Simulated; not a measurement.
# Ta4Se8Ga, PBE: a self-consistent calculation at fixed positions

Program: an electronic-structure code (development build), plane waves with its own PAW datasets. The cell is strained, with displaced atoms. It was generated, and needn't be a real material.

## Input

Lengths are in Å, energies in eV and positions fractional. Keys for the starting density, mixing and convergence are left out.

```yaml
crystal:
  lattice:
    - [0.067854, 5.064743, 5.071658]
    - [5.067043, 0.029315, 5.110197]
    - [5.088833, 5.125073, 0.007524]
  atoms:
    - { symbol: Ta, position: [0.598891, 0.601039, 0.596482] }
    - { symbol: Ta, position: [0.191609, 0.600723, 0.600244] }
    - { symbol: Ta, position: [0.607328, 0.598846, 0.191461] }
    - { symbol: Ta, position: [0.600689, 0.183886, 0.610888] }
    - { symbol: Se, position: [0.869559, 0.866038, 0.867715] }
    - { symbol: Se, position: [0.399523, 0.868822, 0.866552] }
    - { symbol: Se, position: [0.865765, 0.860507, 0.409377] }
    - { symbol: Se, position: [0.866966, 0.400677, 0.866144] }
    - { symbol: Se, position: [0.369183, 0.360376, 0.361628] }
    - { symbol: Se, position: [0.916756, 0.353907, 0.3605] }
    - { symbol: Se, position: [0.363887, 0.363305, 0.910504] }
    - { symbol: Se, position: [0.357429, 0.918195, 0.353366] }
    - { symbol: Ga, position: [0.993236, 0.996927, 0.002923] }
kpoints:
  mp_grid: { grid: [3, 3, 3], shift: [0.5, 0.5, 0.0] }
magnetization:
  spin_polarized: false
scf:
  occupations: { method: fermi_dirac }
  lower_state_search: "off"
hamiltonian:
  pseudopotentials: { kind: paw }
  xc: pbe
basis:
  ecutwfc: 420
```

## Result

- Free energy: -87273.5136 eV per cell, -6713.3472 eV per atom (its zero depends on the PAW datasets)
- Energy extrapolated to zero smearing: -87273.4264 eV per cell
- Valence electrons: 193
- k-points at the start of the run: 14
- Spin: not polarised

Electrons near each atom are the smooth valence density's integral over a sphere (radii in Å: Ta 1.40, Se 1.40, Ga 1.40). The spheres may overlap, only waves up to 11 Å⁻¹ are summed, and the values aren't ionic charges.

| Atom | Electrons |
|---|---|
| Ta 1 | 11.44 |
| Ta 2 | 11.50 |
| Ta 3 | 11.47 |
| Ta 4 | 11.48 |
| Se 5 | 15.26 |
| Se 6 | 15.24 |
| Se 7 | 15.25 |
| Se 8 | 15.24 |
| Se 9 | 15.36 |
| Se 10 | 15.35 |
| Se 11 | 15.37 |
| Se 12 | 15.32 |
| Ga 13 | 12.36 |

Long-wave Fourier components of the smooth valence density, as its integral over the cell times exp(-iG·r), in electrons:

| h k l | d, Å | Re | Im |
|---|---|---|---|
| 1 1 1 | 5.895 | -10.6 | -8.30 |
| 0 0 1 | 5.883 | -8.48 | 7.44 |
| 0 1 0 | 5.849 | -7.97 | 6.85 |
| 1 0 0 | 5.790 | -8.57 | 7.57 |
| 1 1 0 | 5.087 | 7.71 | 0.97 |
| 1 0 1 | 5.080 | 7.05 | 0.30 |
| 0 1 1 | 5.043 | 7.57 | 0.06 |
| 1 1 2 | 3.611 | 14.4 | 2.68 |
| 0 1 -1 | 3.606 | 14.2 | 0.02 |
| 1 2 1 | 3.598 | 13.8 | 1.40 |
| 2 1 1 | 3.583 | 13.8 | 1.83 |
| 1 0 -1 | 3.565 | 14.0 | 0.12 |
| 1 -1 0 | 3.548 | 14.2 | -1.20 |
| 1 0 2 | 3.079 | 17.2 | 11.9 |

This state isn't known to be the ground state.
